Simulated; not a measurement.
# Mn2O6Sr4, r2SCAN +U: a self-consistent calculation at fixed positions

Program: an electronic-structure code (development build), plane waves with its own PAW datasets. The cell is a known structure type with other elements put in, at an estimated volume. It was generated, and needn't be a real material.

## Input

Lengths are in Å, energies in eV and positions fractional. Keys for the starting density, mixing and convergence are left out.

```yaml
crystal:
  lattice:
    - [2.56853651, 2.42204131, 0.0]
    - [5.13707303, -4.84408262, 0.0]
    - [1.63166622, 0.0, -11.40758942]
  atoms:
    - { symbol: Mn, position: [0.702, 0.351, 0.495] }
    - { symbol: Mn, position: [0.702, 0.851, 0.495] }
    - { symbol: O, position: [0.183, 0.0915, 0.503] }
    - { symbol: O, position: [0.183, 0.5915, 0.503] }
    - { symbol: O, position: [0.837, 0.4185, 0.323] }
    - { symbol: O, position: [0.837, 0.9185, 0.323] }
    - { symbol: Sr, position: [0.312, 0.156, 0.273] }
    - { symbol: Sr, position: [0.312, 0.656, 0.273] }
    - { symbol: Sr, position: [0.182, 0.091, 0.719] }
    - { symbol: Sr, position: [0.182, 0.591, 0.719] }
    - { symbol: O, position: [0.718, 0.359, 0.662] }
    - { symbol: O, position: [0.718, 0.859, 0.662] }
kpoints:
  mp_grid: { grid: [5, 3, 2], shift: [0.0, 0.5, 0.0] }
magnetization:
  spin_polarized: true
scf:
  occupations: { method: fermi_dirac }
hamiltonian:
  pseudopotentials: { kind: paw }
  xc: r2scan
  hubbard:
    projectors: all-electron-ortho-atomic
    sites: [{ species: Mn, l: d, u_eff: 6.51 }]
basis:
  ecutwfc: 500
```

## Result

- Free energy: -25448.3590 eV per cell, -2120.6966 eV per atom (its zero depends on the PAW datasets)
- Energy extrapolated to zero smearing: -25448.3108 eV per cell
- Valence electrons: 106
- k-points at the start of the run: 16
- Spin: collinear
- Total spin moment of the cell: about 9.0 μB

Electrons near each atom are the smooth valence density's integral over a sphere (radii in Å: Mn 1.40, O 0.95, Sr 1.40). The spheres may overlap, only waves up to 11 Å⁻¹ are summed, and the values aren't ionic charges. The spin moments are the program's own, from other spheres that don't overlap.

| Atom | Electrons | Spin moment, μB |
|---|---|---|
| Mn 1 | 14.11 | 3.97 |
| Mn 2 | 14.11 | 3.97 |
| O 3 | 5.57 | -0.12 |
| O 4 | 5.57 | -0.12 |
| O 5 | 5.70 | -0.04 |
| O 6 | 5.70 | -0.04 |
| Sr 7 | 8.10 | 0.00 |
| Sr 8 | 8.10 | 0.00 |
| Sr 9 | 8.10 | 0.00 |
| Sr 10 | 8.10 | 0.00 |
| O 11 | 5.70 | -0.06 |
| O 12 | 5.70 | -0.06 |

Long-wave Fourier components of the smooth valence density, as its integral over the cell times exp(-iG·r), in electrons:

| h k l | d, Å | Re | Im |
|---|---|---|---|
| 0 0 1 | 11.408 | -58.9 | -1.38 |
| 0 0 2 | 5.704 | -3.28 | -1.41 |
| 0 0 3 | 3.803 | -0.65 | 2.27 |
| 0 2 0 | 3.507 | 1.11 | 10.5 |
| 1 0 0 | 3.507 | 1.11 | 10.5 |
| 0 2 1 | 3.449 | 0.88 | -15.2 |
| 1 0 1 | 3.449 | 0.88 | -15.2 |
| 0 2 -1 | 3.264 | 1.03 | -19.1 |
| 1 0 -1 | 3.264 | 1.03 | -19.1 |
| 0 2 2 | 3.127 | -5.21 | 21.6 |
| 1 0 2 | 3.127 | -5.21 | 21.6 |
| 0 2 -2 | 2.865 | -4.07 | 15.2 |
| 1 0 -2 | 2.865 | -4.07 | 15.2 |
| 0 0 4 | 2.852 | 35.2 | 1.85 |

This state isn't known to be the ground state.
